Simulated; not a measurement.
# Cu4I4, PBE: a self-consistent calculation at fixed positions

Program: an electronic-structure code (development build), plane waves with its own PAW datasets. The cell is strained, with displaced atoms. It was generated, and needn't be a real material.

## Input

Lengths are in Å, energies in eV and positions fractional. Keys for the starting density, mixing and convergence are left out.

```yaml
crystal:
  lattice:
    - [-6.201812, -0.048539, -0.003007]
    - [0.003007, -0.175216, 6.013561]
    - [3.150948, 6.071486, 2.833068]
  atoms:
    - { symbol: Cu, position: [0.890176, 0.11535, 0.253541] }
    - { symbol: Cu, position: [0.373777, 0.641313, 0.2434] }
    - { symbol: Cu, position: [0.589321, 0.911996, 0.731199] }
    - { symbol: Cu, position: [0.143393, 0.367859, 0.766174] }
    - { symbol: I, position: [0.985897, 0.987533, 0.973758] }
    - { symbol: I, position: [0.500686, 0.518621, 0.966132] }
    - { symbol: I, position: [0.739153, 0.744573, 0.496757] }
    - { symbol: I, position: [0.245187, 0.240901, 0.484513] }
kpoints:
  mp_grid: { grid: [4, 3, 3], shift: [0.0, 0.0, 0.0] }
magnetization:
  spin_polarized: false
scf:
  occupations: { method: fermi_dirac }
  lower_state_search: "off"
hamiltonian:
  pseudopotentials: { kind: paw }
  xc: pbe
basis:
  ecutwfc: 420
```

## Result

- Free energy: -56553.0066 eV per cell, -7069.1258 eV per atom (its zero depends on the PAW datasets)
- Energy extrapolated to zero smearing: -56553.0063 eV per cell
- Valence electrons: 144
- k-points at the start of the run: 19
- Spin: not polarised

Electrons near each atom are the smooth valence density's integral over a sphere (radii in Å: Cu 1.40, I 1.40). The spheres may overlap, only waves up to 11 Å⁻¹ are summed, and the values aren't ionic charges.

| Atom | Electrons |
|---|---|
| Cu 1 | 18.39 |
| Cu 2 | 18.41 |
| Cu 3 | 18.62 |
| Cu 4 | 18.42 |
| I 5 | 15.15 |
| I 6 | 15.15 |
| I 7 | 15.10 |
| I 8 | 15.17 |

Long-wave Fourier components of the smooth valence density, as its integral over the cell times exp(-iG·r), in electrons:

| h k l | d, Å | Re | Im |
|---|---|---|---|
| 0 0 1 | 6.127 | -0.42 | 3.60 |
| 1 0 -1 | 5.569 | 0.89 | 3.82 |
| 0 1 0 | 5.520 | 5.48 | 1.07 |
| 1 0 0 | 5.498 | -3.33 | -4.39 |
| 0 1 1 | 5.274 | 0.20 | 1.28 |
| 1 -1 -1 | 4.318 | -0.89 | 3.75 |
| 1 1 0 | 4.311 | -0.20 | -2.71 |
| 1 1 -1 | 3.616 | 49.7 | 59.5 |
| 1 -1 0 | 3.581 | 42.4 | 61.9 |
| 1 -1 -2 | 3.480 | 46.6 | -71.0 |
| 0 1 -1 | 3.472 | -7.15 | 0.41 |
| 1 1 1 | 3.442 | 41.3 | -53.1 |
| 1 0 -2 | 3.436 | -2.23 | 0.75 |
| 1 0 1 | 3.386 | 3.94 | -6.94 |

This state isn't known to be the ground state.
